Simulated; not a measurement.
# Si8Pt8Th4, BLYP: a self-consistent calculation at fixed positions

Program: an electronic-structure code (development build), plane waves with its own PAW datasets. The cell is strained, with displaced atoms. It was generated, and needn't be a real material.

## Input

Lengths are in Å, energies in eV and positions fractional. Keys for the starting density, mixing and convergence are left out.

```yaml
crystal:
  lattice:
    - [2.171826, 6.452283, 4.959426]
    - [6.495758, -2.118616, 4.926063]
    - [2.189592, 2.137358, -4.949666]
  atoms:
    - { symbol: Si, position: [0.1758, 0.089259, 0.522324] }
    - { symbol: Si, position: [0.198136, 0.588424, 0.041702] }
    - { symbol: Si, position: [0.699969, 0.350755, 0.278486] }
    - { symbol: Si, position: [0.68245, 0.838941, 0.771692] }
    - { symbol: Si, position: [0.3085, 0.184224, 0.217665] }
    - { symbol: Si, position: [0.316739, 0.643627, 0.72355] }
    - { symbol: Si, position: [0.816734, 0.410194, 0.975854] }
    - { symbol: Si, position: [0.811039, 0.902756, 0.453087] }
    - { symbol: Pt, position: [0.371447, 0.457819, 0.304387] }
    - { symbol: Pt, position: [0.379191, 0.936682, 0.8218] }
    - { symbol: Pt, position: [0.874215, 0.186546, 0.54882] }
    - { symbol: Pt, position: [0.867844, 0.690564, 0.049187] }
    - { symbol: Pt, position: [0.121498, 0.32506, 0.957487] }
    - { symbol: Pt, position: [0.123353, 0.817185, 0.423985] }
    - { symbol: Pt, position: [0.628279, 0.058124, 0.188422] }
    - { symbol: Pt, position: [0.618061, 0.570387, 0.698767] }
    - { symbol: Th, position: [0.002776, 0.994708, 0.008079] }
    - { symbol: Th, position: [0.002718, 0.50186, 0.519916] }
    - { symbol: Th, position: [0.488446, 0.253404, 0.755051] }
    - { symbol: Th, position: [0.489254, 0.757387, 0.270744] }
kpoints:
  mp_grid: { grid: [3, 3, 3], shift: [0.5, 0.0, 0.5] }
magnetization:
  spin_polarized: false
scf:
  occupations: { method: fermi_dirac }
  lower_state_search: "off"
hamiltonian:
  pseudopotentials: { kind: paw }
  xc: blyp
basis:
  ecutwfc: 420
```

## Result

- Free energy: -158586.0939 eV per cell, -7929.3047 eV per atom (its zero depends on the PAW datasets)
- Energy extrapolated to zero smearing: -158585.9276 eV per cell
- Valence electrons: 224
- k-points at the start of the run: 14
- Spin: not polarised

Electrons near each atom are the smooth valence density's integral over a sphere (radii in Å: Si 1.40, Pt 1.40, Th 1.40). The spheres may overlap, only waves up to 11 Å⁻¹ are summed, and the values aren't ionic charges.

| Atom | Electrons |
|---|---|
| Si 1 | 3.72 |
| Si 2 | 4.04 |
| Si 3 | 3.66 |
| Si 4 | 3.84 |
| Si 5 | 3.78 |
| Si 6 | 3.73 |
| Si 7 | 3.75 |
| Si 8 | 3.77 |
| Pt 9 | 17.38 |
| Pt 10 | 17.19 |
| Pt 11 | 17.25 |
| Pt 12 | 17.26 |
| Pt 13 | 17.33 |
| Pt 14 | 17.29 |
| Pt 15 | 17.20 |
| Pt 16 | 17.26 |
| Th 17 | 8.51 |
| Th 18 | 8.52 |
| Th 19 | 8.50 |
| Th 20 | 8.53 |

Long-wave Fourier components of the smooth valence density, as its integral over the cell times exp(-iG·r), in electrons:

| h k l | d, Å | Re | Im |
|---|---|---|---|
| 1 0 0 | 7.887 | -0.27 | -0.97 |
| 0 1 0 | 7.582 | -1.34 | 4.02 |
| 1 1 0 | 6.684 | 0.39 | 0.00 |
| 0 0 1 | 5.551 | 2.91 | -3.38 |
| 0 1 -1 | 5.218 | -0.84 | 2.59 |
| 1 1 -1 | 4.949 | -87.9 | 6.18 |
| 1 -1 0 | 4.737 | 0.19 | 5.42 |
| 1 0 -1 | 4.581 | 1.57 | 2.32 |
| 1 0 1 | 4.498 | -2.83 | -3.24 |
| 2 1 0 | 4.099 | 0.56 | -0.71 |
| 0 1 1 | 3.985 | 8.85 | -2.14 |
| 1 2 0 | 3.969 | 13.1 | 0.45 |
| 2 0 0 | 3.943 | 12.9 | 1.47 |
| 1 -1 1 | 3.929 | 16.5 | -0.84 |

This state isn't known to be the ground state.
